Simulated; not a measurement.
# KCeO3, r2SCAN: a self-consistent calculation at fixed positions

Program: an electronic-structure code (development build), plane waves with its own PAW datasets. The cell is a known structure type with other elements put in, at an estimated volume. It was generated, and needn't be a real material.

## Input

Lengths are in Å, energies in eV and positions fractional. Keys for the starting density, mixing and convergence are left out.

```yaml
crystal:
  lattice:
    - [4.524915, 0.0, 0.0]
    - [0.0, 4.524915, 0.0]
    - [0.0, 0.0, 4.524915]
  atoms:
    - { symbol: K, position: [0.0, 0.0, 0.0] }
    - { symbol: Ce, position: [0.5, 0.5, 0.5] }
    - { symbol: O, position: [0.5, 0.5, 0.0] }
    - { symbol: O, position: [0.0, 0.5, 0.5] }
    - { symbol: O, position: [0.5, 0.0, 0.5] }
kpoints:
  mp_grid: { grid: [4, 4, 4], shift: [0.5, 0.5, 0.5] }
magnetization:
  spin_polarized: false
scf:
  occupations: { method: fermi_dirac }
  lower_state_search: standard
hamiltonian:
  pseudopotentials: { kind: paw }
  xc: r2scan
basis:
  ecutwfc: 500
```

## Result

- Free energy: -9842.3549 eV per cell, -1968.4710 eV per atom (its zero depends on the PAW datasets)
- Energy extrapolated to zero smearing: -9842.2564 eV per cell
- Valence electrons: 39
- k-points at the start of the run: 4
- Spin: not polarised

Electrons near each atom are the smooth valence density's integral over a sphere (radii in Å: K 1.40, Ce 1.40, O 0.95). The spheres may overlap, only waves up to 11 Å⁻¹ are summed, and the values aren't ionic charges.

| Atom | Electrons |
|---|---|
| K 1 | 7.80 |
| Ce 2 | 9.44 |
| O 3 | 5.57 |
| O 4 | 5.57 |
| O 5 | 5.57 |

Long-wave Fourier components of the smooth valence density, as its integral over the cell times exp(-iG·r), in electrons:

| h k l | d, Å | Re | Im |
|---|---|---|---|
| 0 0 1 | 4.525 | -6.20 | 0.00 |
| 0 1 0 | 4.525 | -6.20 | 0.00 |
| 1 0 0 | 4.525 | -6.20 | 0.00 |
| 0 1 1 | 3.200 | 5.61 | 0.00 |
| 0 1 -1 | 3.200 | 5.61 | 0.00 |
| 1 0 1 | 3.200 | 5.61 | 0.00 |
| 1 0 -1 | 3.200 | 5.61 | 0.00 |
| 1 1 0 | 3.200 | 5.61 | 0.00 |
| 1 -1 0 | 3.200 | 5.61 | 0.00 |
| 1 1 1 | 2.612 | 13.1 | 0.00 |
| 1 1 -1 | 2.612 | 13.1 | 0.00 |
| 1 -1 1 | 2.612 | 13.1 | 0.00 |
| 1 -1 -1 | 2.612 | 13.1 | 0.00 |
| 0 0 2 | 2.263 | 16.6 | 0.00 |

This state isn't known to be the ground state.
